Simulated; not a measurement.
# O3TiLa, a composed functional: a self-consistent calculation at fixed positions

Program: an electronic-structure code (development build), plane waves with its own PAW datasets. The cell matches entry 4124868 of the Crystallography Open Database, at 1.042 times its volume per atom.

## Input

Lengths are in Å, energies in eV and positions fractional. Keys for the starting density, mixing and convergence are left out.

```yaml
crystal:
  lattice:
    - [3.97353393, 0.0, 0.0]
    - [0.0, 3.97353393, 0.0]
    - [0.0, 0.0, 3.97353393]
  atoms:
    - { symbol: O, position: [0.5, 0.5, 0.0] }
    - { symbol: O, position: [0.0, 0.5, 0.5] }
    - { symbol: O, position: [0.5, 0.0, 0.5] }
    - { symbol: Ti, position: [0.5, 0.5, 0.5], spin: 1.0 }
    - { symbol: La, position: [0.0, 0.0, 0.0] }
kpoints:
  mp_grid: { grid: [5, 5, 5], shift: [0, 0, 0] }
magnetization:
  spin_polarized: true
scf:
  occupations: { method: fermi_dirac }
hamiltonian:
  pseudopotentials: { kind: paw }
  xc: { exchange: pbe, correlation: pbe, exx: { coeff: 0.428 } }
basis:
  ecutwfc: 420
```

## Result

- Free energy: -10466.1692 eV per cell, -2093.2338 eV per atom (its zero depends on the PAW datasets)
- Energy extrapolated to zero smearing: -10466.1692 eV per cell
- Valence electrons: 41
- k-points at the start of the run: 10
- Spin: collinear
- Total spin moment of the cell: about 1.0 μB

Electrons near each atom are the smooth valence density's integral over a sphere (radii in Å: O 0.95, Ti 1.40, La 1.40). The spheres may overlap, only waves up to 11 Å⁻¹ are summed, and the values aren't ionic charges. The spin moments are the program's own, from other spheres that don't overlap.

| Atom | Electrons | Spin moment, μB |
|---|---|---|
| O 1 | 5.80 | 0.01 |
| O 2 | 5.80 | 0.01 |
| O 3 | 5.80 | 0.01 |
| Ti 4 | 11.92 | 0.69 |
| La 5 | 7.93 | 0.01 |

Long-wave Fourier components of the smooth valence density, as the integral over the cell of the density times exp(-iG·r), in electrons:

| h k l | d, Å | Re | Im |
|---|---|---|---|
| 0 0 1 | 3.974 | -8.17 | 0.00 |
| 0 1 0 | 3.974 | -8.17 | 0.00 |
| 1 0 0 | 3.974 | -8.17 | 0.00 |
| 0 1 1 | 2.810 | 6.05 | 0.00 |
| 0 1 -1 | 2.810 | 5.89 | 0.00 |
| 1 0 1 | 2.810 | 5.89 | 0.00 |
| 1 0 -1 | 2.810 | 6.05 | 0.00 |
| 1 1 0 | 2.810 | 6.05 | 0.00 |
| 1 -1 0 | 2.810 | 5.89 | 0.00 |
| 1 1 1 | 2.294 | 7.46 | 0.00 |
| 1 1 -1 | 2.294 | 7.46 | 0.00 |
| 1 -1 1 | 2.294 | 7.62 | 0.00 |
| 1 -1 -1 | 2.294 | 7.46 | 0.00 |
| 0 0 2 | 1.987 | 15.2 | 0.00 |

This state isn't known to be the ground state. A hybrid can settle in a wrong state on a partly filled d or f shell, so these values are doubtful.
